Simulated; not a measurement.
# Bi2Re2Te2, a composed functional: a self-consistent calculation at fixed positions

Program: an electronic-structure code (development build), plane waves with its own PAW datasets. The cell is a known structure type with other elements put in, then strained and with its atoms displaced. It was generated, and needn't be a real material.

## Input

Lengths are in Å, energies in eV and positions fractional. Keys for the starting density, mixing and convergence are left out.

```yaml
crystal:
  lattice:
    - [3.915973, -0.006811, -0.142467]
    - [-0.006811, 4.215207, -0.036117]
    - [-0.301437, -0.076417, 8.647837]
  atoms:
    - { symbol: Bi, position: [0.9949, 0.976092, 0.021174] }
    - { symbol: Bi, position: [0.513909, 0.571811, 0.990691] }
    - { symbol: Re, position: [0.96718, 0.547164, 0.291894] }
    - { symbol: Re, position: [0.499459, 0.011048, 0.740981] }
    - { symbol: Te, position: [0.959856, 0.537554, 0.632395] }
    - { symbol: Te, position: [0.459145, 0.970849, 0.390046] }
kpoints:
  mp_grid: { grid: [5, 4, 2], shift: [0.5, 0.5, 0.0] }
magnetization:
  spin_polarized: false
scf:
  occupations: { method: fermi_dirac }
  lower_state_search: "off"
hamiltonian:
  pseudopotentials: { kind: paw }
  xc:
    exchange: { pbe: { weight: 1.0, kappa: 1.162, mu: 0.1323 } }
    correlation: lda
basis:
  ecutwfc: 420
```

## Result

- Free energy: -60254.2163 eV per cell, -10042.3694 eV per atom (its zero depends on the PAW datasets)
- Energy extrapolated to zero smearing: -60254.0810 eV per cell
- Valence electrons: 92
- k-points at the start of the run: 20
- Spin: not polarised

Electrons near each atom are the smooth valence density's integral over a sphere (radii in Å: Bi 1.40, Re 1.40, Te 1.40). The spheres may overlap, only waves up to 11 Å⁻¹ are summed, and the values aren't ionic charges.

| Atom | Electrons |
|---|---|
| Bi 1 | 13.20 |
| Bi 2 | 13.22 |
| Re 3 | 13.43 |
| Re 4 | 13.40 |
| Te 5 | 14.07 |
| Te 6 | 14.11 |

Long-wave Fourier components of the smooth valence density, as its integral over the cell times exp(-iG·r), in electrons:

| h k l | d, Å | Re | Im |
|---|---|---|---|
| 0 0 1 | 8.630 | 1.42 | 0.95 |
| 0 0 2 | 4.315 | 1.44 | 2.62 |
| 0 1 0 | 4.215 | 1.52 | 13.6 |
| 1 0 0 | 3.909 | -0.18 | 3.22 |
| 0 1 -1 | 3.814 | -1.32 | -1.08 |
| 0 1 1 | 3.761 | 4.50 | 4.28 |
| 1 0 -1 | 3.660 | 0.83 | 7.48 |
| 1 0 1 | 3.469 | -2.72 | -5.35 |
| 0 1 -2 | 3.042 | 2.58 | -7.39 |
| 1 0 -2 | 3.005 | -5.33 | 14.8 |
| 0 1 2 | 2.989 | 0.78 | 13.4 |
| 0 0 3 | 2.877 | 32.9 | -6.36 |
| 1 -1 0 | 2.872 | -17.0 | -7.43 |
| 1 1 0 | 2.860 | -18.8 | -5.18 |

This state isn't known to be the ground state.
